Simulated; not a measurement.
# Br3NLi6, a composed functional: a self-consistent calculation at fixed positions

Program: an electronic-structure code (development build), plane waves with its own PAW datasets. The cell is disordered. It was generated, and needn't be a real material.

## Input

Lengths are in Å, energies in eV and positions fractional. Keys for the starting density, mixing and convergence are left out.

```yaml
crystal:
  lattice:
    - [5.720439, -0.169494, 0.070624]
    - [-0.775493, 5.971038, -1.498544]
    - [-0.147967, 0.043622, 5.921594]
  atoms:
    - { symbol: Br, position: [0.46567, 0.85019, 0.685662] }
    - { symbol: Br, position: [0.27004, 0.496176, 0.859096] }
    - { symbol: Br, position: [0.828959, 0.615321, 0.69926] }
    - { symbol: "N", position: [0.493597, 0.183051, 0.547317] }
    - { symbol: Li, position: [0.647213, 0.952851, 0.203966] }
    - { symbol: Li, position: [0.368083, 0.377971, 0.271628] }
    - { symbol: Li, position: [0.060012, 0.070615, 0.51448] }
    - { symbol: Li, position: [0.128655, 0.952928, 0.0141] }
    - { symbol: Li, position: [0.986759, 0.614929, 0.25833] }
    - { symbol: Li, position: [0.699988, 0.272484, 0.926213] }
kpoints:
  mp_grid: { grid: [3, 3, 3], shift: [0.5, 0.5, 0.0] }
magnetization:
  spin_polarized: false
scf:
  occupations: { method: cold, width: 0.062 }
  lower_state_search: "off"
hamiltonian:
  pseudopotentials: { kind: paw }
  xc: { exchange: r2scan, correlation: pbe }
basis:
  ecutwfc: 500
```

## Result

- Free energy: -9993.3607 eV per cell, -999.3361 eV per atom (its zero depends on the PAW datasets)
- Energy extrapolated to zero smearing: -9993.3609 eV per cell
- Valence electrons: 44
- k-points at the start of the run: 14
- Spin: not polarised

Electrons near each atom are the smooth valence density's integral over a sphere (radii in Å: Br 1.40, N 1.02, Li 1.40). The spheres may overlap, only waves up to 11 Å⁻¹ are summed, and the values aren't ionic charges.

| Atom | Electrons |
|---|---|
| Br 1 | 6.11 |
| Br 2 | 6.13 |
| Br 3 | 6.18 |
| N 4 | 4.40 |
| Li 5 | 2.43 |
| Li 6 | 2.39 |
| Li 7 | 2.40 |
| Li 8 | 2.48 |
| Li 9 | 2.40 |
| Li 10 | 2.43 |

Long-wave Fourier components of the smooth valence density, as its integral over the cell times exp(-iG·r), in electrons:

| h k l | d, Å | Re | Im |
|---|---|---|---|
| 0 1 0 | 5.955 | -1.54 | 1.64 |
| 0 0 1 | 5.756 | -2.46 | 9.94 |
| 1 0 0 | 5.646 | -5.38 | -1.88 |
| 0 1 -1 | 4.735 | -0.22 | 4.65 |
| 1 -1 0 | 4.480 | -2.18 | -3.11 |
| 1 0 -1 | 4.137 | 3.47 | 1.62 |
| 1 0 1 | 3.931 | 3.24 | -5.07 |
| 1 1 0 | 3.798 | -4.98 | 4.98 |
| 1 -1 1 | 3.797 | -0.11 | 1.75 |
| 0 1 1 | 3.723 | -6.40 | -1.32 |
| 1 1 -1 | 3.480 | 0.87 | 2.70 |
| 1 -1 -1 | 3.321 | -0.75 | 6.11 |
| 0 2 0 | 2.978 | 2.60 | -1.46 |
| 0 2 -1 | 2.943 | 1.91 | 6.97 |

This state isn't known to be the ground state.
